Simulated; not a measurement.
# Al2S8P2, RPBE: a self-consistent calculation at fixed positions

Program: an electronic-structure code (development build), plane waves with its own PAW datasets. The cell is strained, with displaced atoms. It was generated, and needn't be a real material.

## Input

Lengths are in Å, energies in eV and positions fractional. Keys for the starting density, mixing and convergence are left out.

```yaml
crystal:
  lattice:
    - [5.455849, 0.016975, 0.009723]
    - [0.017156, 5.538617, -0.004788]
    - [0.015685, -0.007642, 8.776821]
  atoms:
    - { symbol: Al, position: [0.457645, 0.978165, 0.509307] }
    - { symbol: S, position: [0.19158, 0.266619, 0.12805] }
    - { symbol: S, position: [0.840688, 0.744143, 0.120867] }
    - { symbol: S, position: [0.197457, 0.724438, 0.847074] }
    - { symbol: S, position: [0.8229, 0.223795, 0.892079] }
    - { symbol: Al, position: [0.026105, 0.013345, 0.9773] }
    - { symbol: S, position: [0.737118, 0.760979, 0.609218] }
    - { symbol: S, position: [0.249372, 0.212607, 0.633331] }
    - { symbol: S, position: [0.792685, 0.225932, 0.373292] }
    - { symbol: S, position: [0.220376, 0.803825, 0.372244] }
    - { symbol: P, position: [0.029291, 0.53001, 0.019792] }
    - { symbol: P, position: [0.967515, 0.014688, 0.514686] }
kpoints:
  mp_grid: { grid: [4, 3, 2], shift: [0.5, 0.5, 0.5] }
magnetization:
  spin_polarized: false
scf:
  occupations: { method: fermi_dirac, width: 0.1174 }
  lower_state_search: "off"
hamiltonian:
  pseudopotentials: { kind: paw }
  xc: rpbe
basis:
  ecutwfc: 420
```

## Result

- Free energy: -9843.4275 eV per cell, -820.2856 eV per atom (its zero depends on the PAW datasets)
- Energy extrapolated to zero smearing: -9843.4274 eV per cell
- Valence electrons: 64
- k-points at the start of the run: 12
- Spin: not polarised

Electrons near each atom are the smooth valence density's integral over a sphere (radii in Å: Al 1.40, S 1.32, P 1.39). The spheres may overlap, only waves up to 11 Å⁻¹ are summed, and the values aren't ionic charges.

| Atom | Electrons |
|---|---|
| Al 1 | 3.19 |
| S 2 | 5.71 |
| S 3 | 5.86 |
| S 4 | 5.54 |
| S 5 | 5.70 |
| Al 6 | 3.75 |
| S 7 | 5.54 |
| S 8 | 5.53 |
| S 9 | 5.52 |
| S 10 | 5.56 |
| P 11 | 5.96 |
| P 12 | 5.47 |

Long-wave Fourier components of the smooth valence density, as the integral over the cell of the density times exp(-iG·r), in electrons:

| h k l | d, Å | Re | Im |
|---|---|---|---|
| 0 0 1 | 8.777 | -0.37 | 0.27 |
| 0 1 0 | 5.538 | 6.66 | 0.20 |
| 1 0 0 | 5.456 | 16.6 | -1.42 |
| 0 1 -1 | 4.688 | -8.15 | -1.39 |
| 0 1 1 | 4.680 | -9.27 | 0.10 |
| 1 0 1 | 4.641 | 7.47 | -2.73 |
| 1 0 -1 | 4.626 | 5.98 | 1.10 |
| 0 0 2 | 4.388 | 8.28 | -0.97 |
| 1 1 0 | 3.899 | 0.32 | 0.23 |
| 1 -1 0 | 3.875 | 0.17 | 1.04 |
| 1 1 1 | 3.565 | -2.52 | 2.72 |
| 1 1 -1 | 3.561 | -2.51 | 2.71 |
| 1 -1 1 | 3.550 | -4.13 | 1.45 |
| 1 -1 -1 | 3.540 | -2.06 | -0.16 |

This state isn't known to be the ground state.
